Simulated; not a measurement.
# SnCoS4Cu2, r2SCAN +U: a self-consistent calculation at fixed positions

Program: an electronic-structure code (development build), plane waves with its own PAW datasets. The cell is strained, with displaced atoms. It was generated, and needn't be a real material.

## Input

Lengths are in Å, energies in eV and positions fractional. Keys for the starting density, mixing and convergence are left out.

```yaml
crystal:
  lattice:
    - [-0.002172, 5.389533, -0.018263]
    - [5.435904, -0.002172, -0.005067]
    - [2.721932, 2.711939, -5.415627]
  atoms:
    - { symbol: Sn, position: [0.511922, 0.52091, 0.974874] }
    - { symbol: Co, position: [0.991277, 0.995741, 0.021414] }
    - { symbol: S, position: [0.420601, 0.367588, 0.71951] }
    - { symbol: S, position: [0.644746, 0.127821, 0.250498] }
    - { symbol: S, position: [0.865337, 0.894399, 0.736428] }
    - { symbol: S, position: [0.076342, 0.638822, 0.261489] }
    - { symbol: Cu, position: [0.73722, 0.220076, 0.49831] }
    - { symbol: Cu, position: [0.276493, 0.762082, 0.469283] }
kpoints:
  mp_grid: { grid: [4, 4, 4], shift: [0.5, 0.0, 0.0] }
magnetization:
  spin_polarized: true
scf:
  occupations: { method: fermi_dirac }
hamiltonian:
  pseudopotentials: { kind: paw }
  xc: r2scan
  hubbard:
    projectors: all-electron-ortho-atomic
    sites:
      - { species: Co, l: d, u_eff: 5.87 }
      - { species: Cu, l: d, u_eff: 4.98 }
basis:
  ecutwfc: 500
```

## Result

- Free energy: -28056.4033 eV per cell, -3507.0504 eV per atom (its zero depends on the PAW datasets)
- Energy extrapolated to zero smearing: -28056.4032 eV per cell
- Valence electrons: 93
- k-points at the start of the run: 32
- Spin: collinear
- Total spin moment of the cell: about 3.0 μB

Electrons near each atom are the smooth valence density's integral over a sphere (radii in Å: Sn 1.40, Co 1.39, S 1.32, Cu 1.40). The spheres may overlap, only waves up to 11 Å⁻¹ are summed, and the values aren't ionic charges. The spin moments are the program's own, from other spheres that don't overlap.

| Atom | Electrons | Spin moment, μB |
|---|---|---|
| Sn 1 | 12.34 | 0.01 |
| Co 2 | 16.40 | 2.55 |
| S 3 | 5.53 | 0.02 |
| S 4 | 5.61 | 0.02 |
| S 5 | 5.58 | 0.02 |
| S 6 | 5.49 | 0.02 |
| Cu 7 | 19.19 | 0.02 |
| Cu 8 | 18.56 | 0.01 |

Long-wave Fourier components of the smooth valence density, as the integral over the cell of the density times exp(-iG·r), in electrons:

| h k l | d, Å | Re | Im |
|---|---|---|---|
| 0 0 1 | 5.404 | -9.80 | -3.84 |
| 0 1 1 | 4.860 | 3.63 | -1.65 |
| 0 1 0 | 4.853 | 9.18 | 1.76 |
| 1 0 1 | 4.836 | 5.42 | -3.84 |
| 1 0 0 | 4.810 | 0.00 | 4.41 |
| 1 -1 0 | 3.829 | -8.61 | 2.55 |
| 1 1 1 | 3.826 | -8.26 | -4.73 |
| 1 1 2 | 3.131 | 50.3 | -6.36 |
| 1 -1 1 | 3.129 | 49.5 | 11.6 |
| 1 -1 -1 | 3.119 | 49.7 | -15.3 |
| 1 1 0 | 3.113 | 50.1 | 10.8 |
| 0 1 2 | 3.006 | 1.47 | -4.66 |
| 1 0 2 | 3.005 | 5.79 | -5.13 |
| 0 1 -1 | 3.000 | -2.03 | 4.53 |

This state isn't known to be the ground state.
